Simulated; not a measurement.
# Si4S4Hf4, PBE: a self-consistent calculation at fixed positions

Program: an electronic-structure code (development build), plane waves with its own PAW datasets. The cell is a crystal's, with a point defect. It was generated, and needn't be a real material. It carries a charge of +1 e.

## Input

Lengths are in Å, energies in eV and positions fractional. Keys for the starting density, mixing and convergence are left out.

```yaml
crystal:
  lattice:
    - [6.972019, 0.009714, -0.002399]
    - [0.004857, 3.496511, 0.002793]
    - [-0.002726, 0.006347, 7.952027]
  atoms:
    - { symbol: Si, position: [0.992702, 0.993817, 0.99078] }
    - { symbol: Si, position: [0.495579, 0.975179, 0.996087] }
    - { symbol: S, position: [0.249241, 0.522273, 0.985324] }
    - { symbol: Si, position: [0.733197, 0.468733, 0.999463] }
    - { symbol: S, position: [0.996736, 0.485778, 0.597066] }
    - { symbol: S, position: [0.510758, 0.518343, 0.614178] }
    - { symbol: S, position: [0.241768, 0.016568, 0.381454] }
    - { symbol: Si, position: [0.749623, 0.02186, 0.381724] }
    - { symbol: Hf, position: [0.989601, 0.498478, 0.274819] }
    - { symbol: Hf, position: [0.493899, 0.525064, 0.271849] }
    - { symbol: Hf, position: [0.260551, 0.013425, 0.729121] }
    - { symbol: Hf, position: [0.745652, 0.993404, 0.734039] }
kpoints:
  mp_grid: { grid: [3, 5, 3], shift: [0.5, 0.5, 0.0] }
magnetization:
  spin_polarized: false
scf:
  occupations: { method: fermi_dirac, width: 0.0668 }
  lower_state_search: "off"
hamiltonian:
  pseudopotentials: { kind: paw }
  xc: pbe
total_charge: 1
basis:
  ecutwfc: 420
```

## Result

- Free energy: -69062.4173 eV per cell, -5755.2014 eV per atom (its zero depends on the PAW datasets)
- Energy extrapolated to zero smearing: -69062.3876 eV per cell
- Valence electrons: 143
- k-points at the start of the run: 23
- Spin: not polarised

Electrons near each atom are the smooth valence density's integral over a sphere (radii in Å: Si 1.40, S 1.32, Hf 1.40). The spheres may overlap, only waves up to 11 Å⁻¹ are summed, and the values aren't ionic charges.

| Atom | Electrons |
|---|---|
| Si 1 | 3.54 |
| Si 2 | 3.74 |
| S 3 | 5.53 |
| Si 4 | 3.72 |
| S 5 | 5.44 |
| S 6 | 5.51 |
| S 7 | 5.49 |
| Si 8 | 3.58 |
| Hf 9 | 24.13 |
| Hf 10 | 24.07 |
| Hf 11 | 23.98 |
| Hf 12 | 24.12 |

Long-wave Fourier components of the smooth valence density, as the integral over the cell of the density times exp(-iG·r), in electrons:

| h k l | d, Å | Re | Im |
|---|---|---|---|
| 0 0 1 | 7.952 | -12.2 | 1.55 |
| 1 0 0 | 6.972 | -2.30 | -2.52 |
| 1 0 -1 | 5.244 | -0.28 | 2.31 |
| 1 0 1 | 5.241 | -1.56 | -2.55 |
| 0 0 2 | 3.976 | -66.6 | 2.11 |
| 0 1 0 | 3.497 | -2.95 | 1.95 |
| 2 0 0 | 3.486 | 0.12 | 4.63 |
| 1 0 -2 | 3.455 | 1.34 | -4.05 |
| 1 0 2 | 3.453 | 3.58 | -0.99 |
| 0 1 1 | 3.203 | 4.01 | 65.4 |
| 0 1 -1 | 3.199 | -1.89 | -64.3 |
| 2 0 -1 | 3.193 | -6.38 | 64.6 |
| 2 0 1 | 3.192 | -1.78 | -65.4 |
| 1 1 0 | 3.129 | -3.26 | -4.33 |

This state isn't known to be the ground state.
